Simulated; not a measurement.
# TbGe2Ni2, r2SCAN: a self-consistent calculation at fixed positions

Program: an electronic-structure code (development build), plane waves with its own PAW datasets. The cell is a known structure type with other elements put in, at an estimated volume. It was generated, and needn't be a real material.

## Input

Lengths are in Å, energies in eV and positions fractional. Keys for the starting density, mixing and convergence are left out.

```yaml
crystal:
  lattice:
    - [0.0, 3.998222, 0.0]
    - [3.998222, 0.0, 0.0]
    - [1.999111, 1.999111, -5.073894]
  atoms:
    - { symbol: Tb, position: [0.0, 0.0, 0.0] }
    - { symbol: Ge, position: [0.3725, 0.3725, 0.255] }
    - { symbol: Ge, position: [0.6275, 0.6275, 0.745] }
    - { symbol: Ni, position: [0.75, 0.25, 0.5] }
    - { symbol: Ni, position: [0.25, 0.75, 0.5] }
kpoints:
  mp_grid: { grid: [5, 5, 4], shift: [0.5, 0.5, 0.5] }
magnetization:
  spin_polarized: false
scf:
  occupations: { method: fermi_dirac }
  lower_state_search: standard
hamiltonian:
  pseudopotentials: { kind: paw }
  xc: r2scan
basis:
  ecutwfc: 500
```

## Result

- Free energy: -30251.1443 eV per cell, -6050.2289 eV per atom (its zero depends on the PAW datasets)
- Energy extrapolated to zero smearing: -30251.0394 eV per cell
- Valence electrons: 83
- k-points at the start of the run: 50 (the crystal's symmetry wasn't imposed)
- Spin: not polarised

Electrons near each atom are the smooth valence density's integral over a sphere (radii in Å: Tb 1.40, Ge 1.40, Ni 1.38). The spheres may overlap, only waves up to 11 Å⁻¹ are summed, and the values aren't ionic charges.

| Atom | Electrons |
|---|---|
| Tb 1 | 16.79 |
| Ge 2 | 13.36 |
| Ge 3 | 13.36 |
| Ni 4 | 17.86 |
| Ni 5 | 17.86 |

Long-wave Fourier components of the smooth valence density, as its integral over the cell times exp(-iG·r), in electrons:

| h k l | d, Å | Re | Im |
|---|---|---|---|
| 0 0 1 | 5.074 | -17.7 | 0.00 |
| 0 1 0 | 3.720 | -1.68 | 0.00 |
| 0 1 1 | 3.720 | -1.68 | 0.00 |
| 1 0 0 | 3.720 | -1.68 | 0.00 |
| 1 0 1 | 3.720 | -1.68 | 0.00 |
| 1 1 1 | 2.827 | 3.18 | 0.00 |
| 1 -1 0 | 2.827 | 3.18 | 0.00 |
| 0 1 2 | 2.582 | 23.3 | 0.00 |
| 0 1 -1 | 2.582 | 23.3 | 0.00 |
| 1 0 2 | 2.582 | 23.3 | 0.00 |
| 1 0 -1 | 2.582 | 23.3 | 0.00 |
| 0 0 2 | 2.537 | 17.3 | 0.00 |
| 1 1 0 | 2.470 | 33.7 | 0.00 |
| 1 1 2 | 2.470 | 33.7 | 0.00 |

This state isn't known to be the ground state.
